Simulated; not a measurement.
# Mn, CAM-B3LYP: a self-consistent calculation at fixed positions

Program: an electronic-structure code (development build), plane waves with its own PAW datasets. The system is an isolated atom, molecule or cluster in a periodic box.

## Input

Lengths are in Å, energies in eV and positions fractional. Keys for the starting density, mixing and convergence are left out.

```yaml
crystal:
  lattice:
    - [10.74009, 0.0, 0.0]
    - [0.0, 10.837454, 0.0]
    - [0.0, 0.0, 10.825222]
  atoms:
    - { symbol: Mn, position: [0.5, 0.5, 0.5], spin: 5.0 }
kpoints:
  mp_grid: { grid: [1, 1, 1], shift: [0, 0, 0] }
magnetization:
  spin_polarized: true
scf:
  occupations: { method: fermi_dirac }
hamiltonian:
  pseudopotentials: { kind: paw }
  xc: cam_b3lyp
basis:
  ecutwfc: 420
```

## Result

- Free energy: -3903.4386 eV per cell, -3903.4386 eV per atom (its zero depends on the PAW datasets)
- Energy extrapolated to zero smearing: -3903.4386 eV per cell
- Valence electrons: 15
- k-points at the start of the run: 1
- Spin: collinear
- Total spin moment of the cell: about 5.0 μB

Electrons near each atom are the smooth valence density's integral over a sphere (radii in Å: Mn 1.40). The spheres may overlap, only waves up to 11 Å⁻¹ are summed, and the values aren't ionic charges. The spin moments are the program's own, from other spheres that don't overlap.

| Atom | Electrons | Spin moment, μB |
|---|---|---|
| Mn 1 | 13.55 | 5.00 |

Long-wave Fourier components of the smooth valence density, as its integral over the cell times exp(-iG·r), in electrons:

| h k l | d, Å | Re | Im |
|---|---|---|---|
| 0 1 0 | 10.838 | -14.4 | 0.00 |
| 0 0 1 | 10.825 | -14.4 | 0.00 |
| 1 0 0 | 10.740 | -14.4 | 0.00 |
| 0 1 1 | 7.659 | 13.9 | 0.00 |
| 0 1 -1 | 7.659 | 13.9 | 0.00 |
| 1 1 0 | 7.629 | 13.9 | 0.00 |
| 1 -1 0 | 7.629 | 13.9 | 0.00 |
| 1 0 1 | 7.624 | 13.9 | 0.00 |
| 1 0 -1 | 7.624 | 13.9 | 0.00 |
| 1 1 1 | 6.236 | -13.4 | 0.00 |
| 1 1 -1 | 6.236 | -13.4 | 0.00 |
| 1 -1 1 | 6.236 | -13.4 | 0.00 |
| 1 -1 -1 | 6.236 | -13.4 | 0.00 |
| 0 2 0 | 5.419 | 13.0 | 0.00 |

This state isn't known to be the ground state.
